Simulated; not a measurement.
# Ir2Se4Sn, PBE with spin-orbit coupling: a self-consistent calculation at fixed positions

Program: an electronic-structure code (development build), plane waves with its own PAW datasets. The cell is a known structure type with other elements put in, at an estimated volume. It was generated, and needn't be a real material.

## Input

Lengths are in Å, energies in eV and positions fractional. Keys for the starting density, mixing and convergence are left out.

```yaml
crystal:
  lattice:
    - [0.0, 5.487184, 0.0]
    - [5.487184, 0.0, 0.0]
    - [2.743592, 2.743592, -5.488609]
  atoms:
    - { symbol: Ir, position: [0.5, 0.5, 0.0], spin: 1, spin_axis: [0.40818, 0.40818, -0.81657] }
    - { symbol: Ir, position: [0.25, 0.75, 0.5], spin: 1, spin_axis: [0.40818, 0.40818, -0.81657] }
    - { symbol: Se, position: [0.876, 0.3123, 0.7792] }
    - { symbol: Se, position: [0.6877, 0.6552, 0.2208] }
    - { symbol: Se, position: [0.3448, 0.9085, 0.7792] }
    - { symbol: Se, position: [0.0915, 0.124, 0.2208] }
    - { symbol: Sn, position: [0.75, 0.25, 0.5] }
kpoints:
  mp_grid: { grid: [4, 4, 4], shift: [0.0, 0.0, 0.5] }
magnetization:
  noncollinear: true
  spin_orbit: true
scf:
  occupations: { method: gaussian, width: 0.0421 }
hamiltonian:
  pseudopotentials: { kind: paw_fr }
  xc: pbe
basis:
  ecutwfc: 420
```

## Result

- Free energy: -51835.1604 eV per cell, -7405.0229 eV per atom (its zero depends on the PAW datasets)
- Energy extrapolated to zero smearing: -51835.1595 eV per cell
- Valence electrons: 112
- k-points at the start of the run: 64
- Spin: spinor wavefunctions, with every site's spin moment under 0.01 μB

Electrons near each atom are the smooth valence density's integral over a sphere (radii in Å: Ir 1.40, Se 1.40, Sn 1.40). The spheres may overlap, only waves up to 11 Å⁻¹ are summed, and the values aren't ionic charges.

| Atom | Electrons |
|---|---|
| Ir 1 | 15.80 |
| Ir 2 | 15.70 |
| Se 3 | 15.15 |
| Se 4 | 15.15 |
| Se 5 | 15.15 |
| Se 6 | 15.15 |
| Sn 7 | 12.70 |

Long-wave Fourier components of the smooth valence density, as its integral over the cell times exp(-iG·r), in electrons:

| h k l | d, Å | Re | Im |
|---|---|---|---|
| 0 0 1 | 5.489 | -1.27 | 0.00 |
| 0 1 0 | 4.908 | -5.45 | -0.72 |
| 0 1 1 | 4.908 | -5.45 | 0.72 |
| 1 0 0 | 4.908 | -5.45 | 0.72 |
| 1 0 1 | 4.908 | -5.45 | -0.72 |
| 1 1 1 | 3.880 | -8.22 | 0.00 |
| 1 -1 0 | 3.880 | -8.22 | 0.00 |
| 1 1 0 | 3.168 | 29.6 | -41.9 |
| 1 1 2 | 3.168 | 29.6 | 41.9 |
| 1 -1 1 | 3.168 | 29.6 | -41.9 |
| 1 -1 -1 | 3.168 | 29.6 | 41.9 |
| 0 1 2 | 3.044 | -14.2 | 5.66 |
| 0 1 -1 | 3.044 | -14.2 | -5.66 |
| 1 0 2 | 3.044 | -14.2 | -5.66 |

This state isn't known to be the ground state.
